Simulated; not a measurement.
# Ag3BO3, PBE: a self-consistent calculation at fixed positions

Program: an electronic-structure code (development build), plane waves with its own PAW datasets. The cell is strained, with displaced atoms. It was generated, and needn't be a real material.

## Input

Lengths are in Å, energies in eV and positions fractional. Keys for the starting density, mixing and convergence are left out.

```yaml
crystal:
  lattice:
    - [5.088144, 2.99476, 1.190539]
    - [-5.047854, 2.941157, 1.149616]
    - [-0.026276, -5.928105, 1.15032]
  atoms:
    - { symbol: Ag, position: [0.500381, 0.489425, 0.993611] }
    - { symbol: Ag, position: [0.013676, 0.516236, 0.511335] }
    - { symbol: Ag, position: [0.502922, 0.005679, 0.504092] }
    - { symbol: B, position: [0.989818, 0.98694, 0.987707] }
    - { symbol: O, position: [0.862004, 0.130507, 0.998204] }
    - { symbol: O, position: [0.994983, 0.857184, 0.134287] }
    - { symbol: O, position: [0.141048, 0.002115, 0.870176] }
kpoints:
  mp_grid: { grid: [6, 6, 6], shift: [0.0, 0.0, 0.5] }
magnetization:
  spin_polarized: false
scf:
  occupations: { method: fermi_dirac }
  lower_state_search: "off"
hamiltonian:
  pseudopotentials: { kind: paw }
  xc: pbe
basis:
  ecutwfc: 420
```

## Result

- Free energy: -24628.2832 eV per cell, -3518.3262 eV per atom (its zero depends on the PAW datasets)
- Energy extrapolated to zero smearing: -24628.2730 eV per cell
- Valence electrons: 78
- k-points at the start of the run: 108
- Spin: not polarised

Electrons near each atom are the smooth valence density's integral over a sphere (radii in Å: Ag 1.40, B 1.15, O 0.95). The spheres may overlap, only waves up to 11 Å⁻¹ are summed, and the values aren't ionic charges.

| Atom | Electrons |
|---|---|
| Ag 1 | 17.92 |
| Ag 2 | 17.92 |
| Ag 3 | 17.91 |
| B 4 | 5.15 |
| O 5 | 5.79 |
| O 6 | 5.77 |
| O 7 | 5.80 |

Long-wave Fourier components of the smooth valence density, as its integral over the cell times exp(-iG·r), in electrons:

| h k l | d, Å | Re | Im |
|---|---|---|---|
| 1 0 -1 | 5.142 | -7.75 | 3.93 |
| 0 1 -1 | 5.095 | -7.68 | -3.43 |
| 1 -1 0 | 5.068 | -7.73 | -4.59 |
| 1 0 0 | 3.257 | -1.34 | -0.69 |
| 0 0 1 | 3.244 | -0.92 | 1.88 |
| 0 1 0 | 3.237 | -1.07 | 0.27 |
| 1 1 -2 | 2.965 | -14.4 | 0.17 |
| 2 -1 -1 | 2.949 | -14.3 | 1.23 |
| 1 -2 1 | 2.922 | -14.2 | 1.06 |
| 1 1 -1 | 2.752 | 39.2 | -1.26 |
| 1 -1 1 | 2.737 | 39.4 | -1.25 |
| 1 -1 -1 | 2.728 | 39.4 | 0.09 |
| 2 0 -2 | 2.571 | 29.2 | 7.79 |
| 0 2 -2 | 2.548 | 29.6 | -9.54 |

This state isn't known to be the ground state.
